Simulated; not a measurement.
# Y2Mn4O8, PBE +U: a self-consistent calculation at fixed positions

Program: an electronic-structure code (development build), plane waves with its own PAW datasets. The cell is a known structure type with other elements put in, at an estimated volume. It was generated, and needn't be a real material.

## Input

Lengths are in Å, energies in eV and positions fractional. Keys for the starting density, mixing and convergence are left out.

```yaml
crystal:
  lattice:
    - [0.0, 4.44080634, 4.44080634]
    - [4.44080634, 0.0, 4.44080634]
    - [4.44080634, 4.44080634, 0.0]
  atoms:
    - { symbol: "Y", position: [0.0, 0.0, 0.0] }
    - { symbol: "Y", position: [0.25, 0.25, 0.25] }
    - { symbol: Mn, position: [0.625, 0.625, 0.625] }
    - { symbol: Mn, position: [0.125, 0.625, 0.625] }
    - { symbol: Mn, position: [0.625, 0.625, 0.125] }
    - { symbol: Mn, position: [0.625, 0.125, 0.625] }
    - { symbol: O, position: [0.387, 0.387, 0.387] }
    - { symbol: O, position: [0.411, 0.863, 0.863] }
    - { symbol: O, position: [0.387, 0.387, 0.839] }
    - { symbol: O, position: [0.863, 0.411, 0.863] }
    - { symbol: O, position: [0.839, 0.387, 0.387] }
    - { symbol: O, position: [0.863, 0.863, 0.863] }
    - { symbol: O, position: [0.387, 0.839, 0.387] }
    - { symbol: O, position: [0.863, 0.863, 0.411] }
kpoints:
  mp_grid: { grid: [4, 4, 4], shift: [0.0, 0.0, 0.0] }
magnetization:
  spin_polarized: true
scf:
  occupations: { method: methfessel_paxton, width: 0.2285 }
hamiltonian:
  pseudopotentials: { kind: paw }
  xc: pbe
  hubbard:
    projectors: all-electron-ortho-atomic
    sites: [{ species: Mn, l: d, u_eff: 5.07 }]
basis:
  ecutwfc: 420
```

## Result

- Free energy: -27835.7747 eV per cell, -1988.2696 eV per atom (its zero depends on the PAW datasets)
- Energy extrapolated to zero smearing: -27835.7702 eV per cell
- Valence electrons: 130
- k-points at the start of the run: 8
- Spin: collinear
- Total spin moment of the cell: about 18.0 μB

Electrons near each atom are the smooth valence density's integral over a sphere (radii in Å: Y 1.40, Mn 1.40, O 0.95). The spheres may overlap, only waves up to 11 Å⁻¹ are summed, and the values aren't ionic charges. The spin moments are the program's own, from other spheres that don't overlap.

| Atom | Electrons | Spin moment, μB |
|---|---|---|
| Y 1 | 9.36 | 0.03 |
| Y 2 | 9.36 | 0.03 |
| Mn 3 | 14.38 | 4.02 |
| Mn 4 | 14.38 | 4.02 |
| Mn 5 | 14.38 | 4.02 |
| Mn 6 | 14.38 | 4.02 |
| O 7 | 5.73 | -0.06 |
| O 8 | 5.73 | -0.06 |
| O 9 | 5.73 | -0.06 |
| O 10 | 5.73 | -0.06 |
| O 11 | 5.73 | -0.06 |
| O 12 | 5.73 | -0.06 |
| O 13 | 5.73 | -0.06 |
| O 14 | 5.73 | -0.06 |

Long-wave Fourier components of the smooth valence density, as its integral over the cell times exp(-iG·r), in electrons:

| h k l | d, Å | Re | Im |
|---|---|---|---|
| 0 0 1 | 5.128 | -13.6 | 13.6 |
| 0 1 0 | 5.128 | -13.6 | 13.6 |
| 1 0 0 | 5.128 | -13.6 | 13.6 |
| 1 1 1 | 5.128 | -13.6 | -13.6 |
| 0 1 -1 | 3.140 | 12.0 | 0.00 |
| 1 0 -1 | 3.140 | 12.0 | 0.00 |
| 1 1 2 | 3.140 | 12.0 | 0.00 |
| 1 2 1 | 3.140 | 12.0 | 0.00 |
| 1 -1 0 | 3.140 | 12.0 | 0.00 |
| 2 1 1 | 3.140 | 12.0 | 0.00 |
| 0 1 2 | 2.678 | 17.4 | 17.4 |
| 0 2 1 | 2.678 | 17.4 | 17.4 |
| 1 0 2 | 2.678 | 17.4 | 17.4 |
| 1 1 -1 | 2.678 | 17.4 | -17.4 |

This state isn't known to be the ground state.
